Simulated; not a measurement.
# TiF3, PBE +U: a self-consistent calculation at fixed positions

Program: an electronic-structure code (development build), plane waves with its own PAW datasets. The cell is a known structure type with other elements put in, at an estimated volume. It was generated, and needn't be a real material.

## Input

Lengths are in Å, energies in eV and positions fractional. Keys for the starting density, mixing and convergence are left out.

```yaml
crystal:
  lattice:
    - [3.87263641, 0.0, 0.0]
    - [0.0, 3.87263641, 0.0]
    - [0.0, 0.0, 3.87263641]
  symmetry: { detect: false, time_reversal: true }
  atoms:
    - { symbol: Ti, position: [0.0, 0.0, 0.0], spin: 1.0 }
    - { symbol: F, position: [0.5, 0.0, 0.0] }
    - { symbol: F, position: [0.0, 0.5, 0.0] }
    - { symbol: F, position: [0.0, 0.0, 0.5] }
kpoints:
  mp_grid: { grid: [5, 5, 5], shift: [0.0, 0.0, 0.0] }
magnetization:
  spin_polarized: true
scf:
  occupations: { method: fermi_dirac }
  lower_state_search: "off"
hamiltonian:
  pseudopotentials: { kind: paw }
  xc: pbe
  hubbard:
    projectors: all-electron-ortho-atomic
    sites: [{ l: d, u_eff: 5.95, site: 0 }]
basis:
  ecutwfc: 420
```

## Result

- Free energy: -4926.4525 eV per cell, -1231.6131 eV per atom (its zero depends on the PAW datasets)
- Energy extrapolated to zero smearing: -4926.4525 eV per cell
- Valence electrons: 33
- k-points at the start of the run: 63
- Spin: collinear
- Total spin moment of the cell: about -1.0 μB

Electrons near each atom are the smooth valence density's integral over a sphere (radii in Å: Ti 1.40, F 0.96). The spheres may overlap, only waves up to 11 Å⁻¹ are summed, and the values aren't ionic charges. The spin moments are the program's own, from other spheres that don't overlap.

| Atom | Electrons | Spin moment, μB |
|---|---|---|
| Ti 1 | 11.71 | -0.71 |
| F 2 | 6.81 | 0.00 |
| F 3 | 6.81 | 0.00 |
| F 4 | 6.81 | -0.02 |

Eigenvalues of the Hubbard occupation matrices (spin up; spin down):

- Ti 1 3d: 0.06 0.07 0.07 0.16 0.16; 0.08 0.08 0.17 0.17 0.99

Long-wave Fourier components of the smooth valence density, as its integral over the cell times exp(-iG·r), in electrons:

| h k l | d, Å | Re | Im |
|---|---|---|---|
| 0 0 1 | 3.873 | 14.4 | 0.00 |
| 0 1 0 | 3.873 | 14.5 | 0.00 |
| 1 0 0 | 3.873 | 14.5 | 0.00 |
| 0 1 1 | 2.738 | 1.38 | 0.00 |
| 0 1 -1 | 2.738 | 1.38 | 0.00 |
| 1 0 1 | 2.738 | 1.38 | 0.00 |
| 1 0 -1 | 2.738 | 1.38 | 0.00 |
| 1 1 0 | 2.738 | 1.29 | 0.00 |
| 1 -1 0 | 2.738 | 1.55 | 0.00 |
| 1 1 1 | 2.236 | -8.01 | 0.00 |
| 1 1 -1 | 2.236 | -8.01 | 0.00 |
| 1 -1 1 | 2.236 | -7.88 | 0.00 |
| 1 -1 -1 | 2.236 | -7.88 | 0.00 |
| 0 0 2 | 1.936 | 16.2 | 0.00 |

This state isn't known to be the ground state.
